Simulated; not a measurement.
# Au2Zn4Cu2, r2SCAN: a self-consistent calculation at fixed positions

Program: an electronic-structure code (development build), plane waves with its own PAW datasets. The cell is strained, with displaced atoms. It was generated, and needn't be a real material.

## Input

Lengths are in Å, energies in eV and positions fractional. Keys for the starting density, mixing and convergence are left out.

```yaml
crystal:
  lattice:
    - [-2.984912, 5.937147, 2.943848]
    - [2.955816, -0.010164, 2.93508]
    - [2.955639, 2.958931, -0.009987]
  atoms:
    - { symbol: Au, position: [0.03101, 0.942992, 0.997043] }
    - { symbol: Au, position: [0.511474, 0.492744, 0.99473] }
    - { symbol: Zn, position: [0.120447, 0.392299, 0.24869] }
    - { symbol: Zn, position: [0.645235, 0.81665, 0.229962] }
    - { symbol: Zn, position: [0.404162, 0.077428, 0.773119] }
    - { symbol: Zn, position: [0.873789, 0.679175, 0.727113] }
    - { symbol: Cu, position: [0.243817, 0.753382, 0.492945] }
    - { symbol: Cu, position: [0.748025, 0.223905, 0.50993] }
kpoints:
  mp_grid: { grid: [3, 5, 5], shift: [0.0, 0.5, 0.5] }
magnetization:
  spin_polarized: false
scf:
  occupations: { method: fermi_dirac }
  lower_state_search: "off"
hamiltonian:
  pseudopotentials: { kind: paw }
  xc: r2scan
basis:
  ecutwfc: 500
```

## Result

- Free energy: -52891.4129 eV per cell, -6611.4266 eV per atom (its zero depends on the PAW datasets)
- Energy extrapolated to zero smearing: -52891.3823 eV per cell
- Valence electrons: 124
- k-points at the start of the run: 38
- Spin: not polarised

Electrons near each atom are the smooth valence density's integral over a sphere (radii in Å: Au 1.40, Zn 1.40, Cu 1.40). The spheres may overlap, only waves up to 11 Å⁻¹ are summed, and the values aren't ionic charges.

| Atom | Electrons |
|---|---|
| Au 1 | 18.40 |
| Au 2 | 18.29 |
| Zn 3 | 12.00 |
| Zn 4 | 11.77 |
| Zn 5 | 11.84 |
| Zn 6 | 11.85 |
| Cu 7 | 18.79 |
| Cu 8 | 18.94 |

Long-wave Fourier components of the smooth valence density, as the integral over the cell of the density times exp(-iG·r), in electrons:

| h k l | d, Å | Re | Im |
|---|---|---|---|
| 1 0 0 | 6.847 | 0.11 | 0.69 |
| 1 0 1 | 3.573 | -5.41 | -4.94 |
| 0 1 1 | 3.561 | -1.35 | 10.6 |
| 0 1 0 | 3.552 | 2.80 | 10.9 |
| 2 0 0 | 3.424 | -4.51 | -8.71 |
| 1 -1 0 | 3.417 | -4.69 | -6.56 |
| 0 0 1 | 3.417 | -3.54 | 0.84 |
| 1 1 1 | 3.401 | -9.48 | -0.73 |
| 2 0 1 | 2.966 | 19.0 | -0.96 |
| 1 -1 -1 | 2.963 | 18.9 | -4.21 |
| 1 1 0 | 2.942 | 18.9 | 4.85 |
| 2 -1 0 | 2.724 | -2.94 | 4.63 |
| 1 0 -1 | 2.715 | -1.00 | 0.13 |
| 2 1 1 | 2.705 | 2.32 | -0.66 |

This state isn't known to be the ground state.
